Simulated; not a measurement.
# Ge2Ru2SmW2Al2B2, PBE: a self-consistent calculation at fixed positions

Program: an electronic-structure code (development build), plane waves with its own PAW datasets. The cell is a stack of two films. It was generated, and needn't be a real material.

## Input

Lengths are in Å, energies in eV and positions fractional. Keys for the starting density, mixing and convergence are left out.

```yaml
crystal:
  lattice:
    - [7.902268, -0.012551, 0.002727]
    - [-0.554446, 3.635319, -0.027165]
    - [0.002293, -0.048769, 6.657405]
  atoms:
    - { symbol: Ge, position: [0.823413, 0.347991, 0.178815] }
    - { symbol: Ge, position: [0.204752, 0.116686, 0.287001] }
    - { symbol: Ru, position: [0.127714, 0.536542, 0.114159] }
    - { symbol: Ru, position: [0.916851, 0.9398, 0.370916] }
    - { symbol: Sm, position: [0.529128, 0.711274, 0.247795] }
    - { symbol: W, position: [0.455004, 0.466941, 0.676016] }
    - { symbol: W, position: [0.135445, 0.977214, 0.734628] }
    - { symbol: Al, position: [0.727631, 0.950096, 0.822461] }
    - { symbol: Al, position: [0.868338, 0.458832, 0.601326] }
    - { symbol: B, position: [0.411313, 0.945993, 0.870844] }
    - { symbol: B, position: [0.262293, 0.46233, 0.914114] }
kpoints:
  mp_grid: { grid: [3, 5, 3], shift: [0.5, 0.0, 0.5] }
magnetization:
  spin_polarized: false
scf:
  occupations: { method: fermi_dirac }
  lower_state_search: "off"
hamiltonian:
  pseudopotentials: { kind: paw }
  xc: pbe
basis:
  ecutwfc: 420
```

## Result

- Free energy: -50737.6967 eV per cell, -4612.5179 eV per atom (its zero depends on the PAW datasets)
- Energy extrapolated to zero smearing: -50737.2251 eV per cell
- Valence electrons: 116
- k-points at the start of the run: 23
- Spin: not polarised

Electrons near each atom are the smooth valence density's integral over a sphere (radii in Å: Ge 1.40, Ru 1.40, Sm 1.40, W 1.40, Al 1.40, B 1.15). The spheres may overlap, only waves up to 11 Å⁻¹ are summed, and the values aren't ionic charges.

| Atom | Electrons |
|---|---|
| Ge 1 | 13.49 |
| Ge 2 | 13.69 |
| Ru 3 | 15.95 |
| Ru 4 | 15.62 |
| Sm 5 | 13.77 |
| W 6 | 12.37 |
| W 7 | 12.20 |
| Al 8 | 2.01 |
| Al 9 | 2.41 |
| B 10 | 2.77 |
| B 11 | 3.60 |

Long-wave Fourier components of the smooth valence density, as its integral over the cell times exp(-iG·r), in electrons:

| h k l | d, Å | Re | Im |
|---|---|---|---|
| 1 0 0 | 7.810 | 13.5 | -14.4 |
| 0 0 1 | 6.657 | 0.26 | -28.2 |
| 1 0 -1 | 5.070 | -8.10 | 8.22 |
| 1 0 1 | 5.062 | 11.8 | -18.9 |
| 2 0 0 | 3.905 | 3.98 | -3.98 |
| 0 1 0 | 3.634 | -1.32 | 0.39 |
| 1 -1 0 | 3.506 | 15.9 | 4.68 |
| 2 0 -1 | 3.370 | -9.61 | -16.1 |
| 2 0 1 | 3.366 | -7.71 | -4.63 |
| 0 0 2 | 3.328 | -36.6 | -8.78 |
| 0 1 -1 | 3.210 | -14.7 | -3.02 |
| 0 1 1 | 3.170 | -15.8 | -0.86 |
| 1 -1 1 | 3.119 | -11.8 | 10.8 |
| 1 1 0 | 3.118 | 12.8 | -11.1 |

This state isn't known to be the ground state.
